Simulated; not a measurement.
# Ag2Cd4Ga2S8, r2SCAN: a self-consistent calculation at fixed positions

Program: an electronic-structure code (development build), plane waves with its own PAW datasets. The cell is a slab in vacuum. It was generated, and needn't be a real material.

## Input

Lengths are in Å, energies in eV and positions fractional. Keys for the starting density, mixing and convergence are left out.

```yaml
crystal:
  lattice:
    - [8.122605, 0.0, 0.0]
    - [0.011255, -6.598426, 0.0]
    - [0.0, 0.0, 23.72055536]
  atoms:
    - { symbol: Ag, position: [0.98604, 0.456074, 0.55842014] }
    - { symbol: Ag, position: [0.461766, 0.98727, 0.641661] }
    - { symbol: Cd, position: [0.252172, 0.504126, 0.40721221] }
    - { symbol: Cd, position: [0.235744, 0.993071, 0.49286873] }
    - { symbol: Cd, position: [0.775485, 0.486412, 0.40127825] }
    - { symbol: Cd, position: [0.756064, 0.03047, 0.51228831] }
    - { symbol: Ga, position: [0.498723, 0.504349, 0.54461824] }
    - { symbol: Ga, position: [0.026871, 0.037577, 0.64070054] }
    - { symbol: S, position: [0.284973, 0.398923, 0.50260463] }
    - { symbol: S, position: [0.222408, 0.873569, 0.40184698] }
    - { symbol: S, position: [0.747283, 0.371312, 0.50626584] }
    - { symbol: S, position: [0.771308, 0.887749, 0.40777949] }
    - { symbol: S, position: [0.970596, 0.366677, 0.358339] }
    - { symbol: S, position: [0.482646, 0.855205, 0.54680975] }
    - { symbol: S, position: [0.512643, 0.418755, 0.35973108] }
    - { symbol: S, position: [0.986284, 0.905981, 0.5590324] }
kpoints:
  mp_grid: { grid: [3, 3, 1], shift: [0.5, 0.0, 0.0] }
magnetization:
  spin_polarized: false
scf:
  occupations: { method: methfessel_paxton, width: 0.1433 }
  lower_state_search: "off"
hamiltonian:
  pseudopotentials: { kind: paw }
  xc: r2scan
efield:
  axis: 3
  dipole_correction: true
  amplitude: -0.265
basis:
  ecutwfc: 500
```

## Result

- Free energy: -63103.7102 eV per cell, -3943.9819 eV per atom (its zero depends on the PAW datasets)
- Energy extrapolated to zero smearing: -63103.7084 eV per cell
- Valence electrons: 192
- k-points at the start of the run: 5
- Spin: not polarised

Electrons near each atom are the smooth valence density's integral over a sphere (radii in Å: Ag 1.40, Cd 1.40, Ga 1.40, S 1.32). The spheres may overlap, only waves up to 11 Å⁻¹ are summed, and the values aren't ionic charges.

| Atom | Electrons |
|---|---|
| Ag 1 | 17.93 |
| Ag 2 | 17.90 |
| Cd 3 | 18.82 |
| Cd 4 | 18.79 |
| Cd 5 | 19.16 |
| Cd 6 | 18.96 |
| Ga 7 | 12.15 |
| Ga 8 | 11.87 |
| S 9 | 5.48 |
| S 10 | 5.21 |
| S 11 | 5.51 |
| S 12 | 4.98 |
| S 13 | 5.42 |
| S 14 | 5.38 |
| S 15 | 5.15 |
| S 16 | 5.52 |

Long-wave Fourier components of the smooth valence density, as the integral over the cell of the density times exp(-iG·r), in electrons:

| h k l | d, Å | Re | Im |
|---|---|---|---|
| 0 0 1 | 23.721 | -163 | 1.42 |
| 0 0 2 | 11.860 | 92.4 | -0.29 |
| 1 0 0 | 8.123 | 5.77 | -3.54 |
| 0 0 3 | 7.907 | -22.1 | -1.48 |
| 1 0 1 | 7.684 | -2.71 | -1.09 |
| 1 0 -1 | 7.684 | -9.40 | 5.31 |
| 1 0 2 | 6.702 | 4.08 | 4.01 |
| 1 0 -2 | 6.702 | 7.83 | -2.09 |
| 0 1 0 | 6.598 | -0.40 | -8.67 |
| 0 1 1 | 6.357 | 1.51 | 44.6 |
| 0 1 -1 | 6.357 | 2.56 | -31.0 |
| 0 0 4 | 5.930 | -15.4 | -1.97 |
| 0 1 2 | 5.766 | -3.70 | -52.0 |
| 0 1 -2 | 5.766 | -2.54 | 45.7 |

This state isn't known to be the ground state.
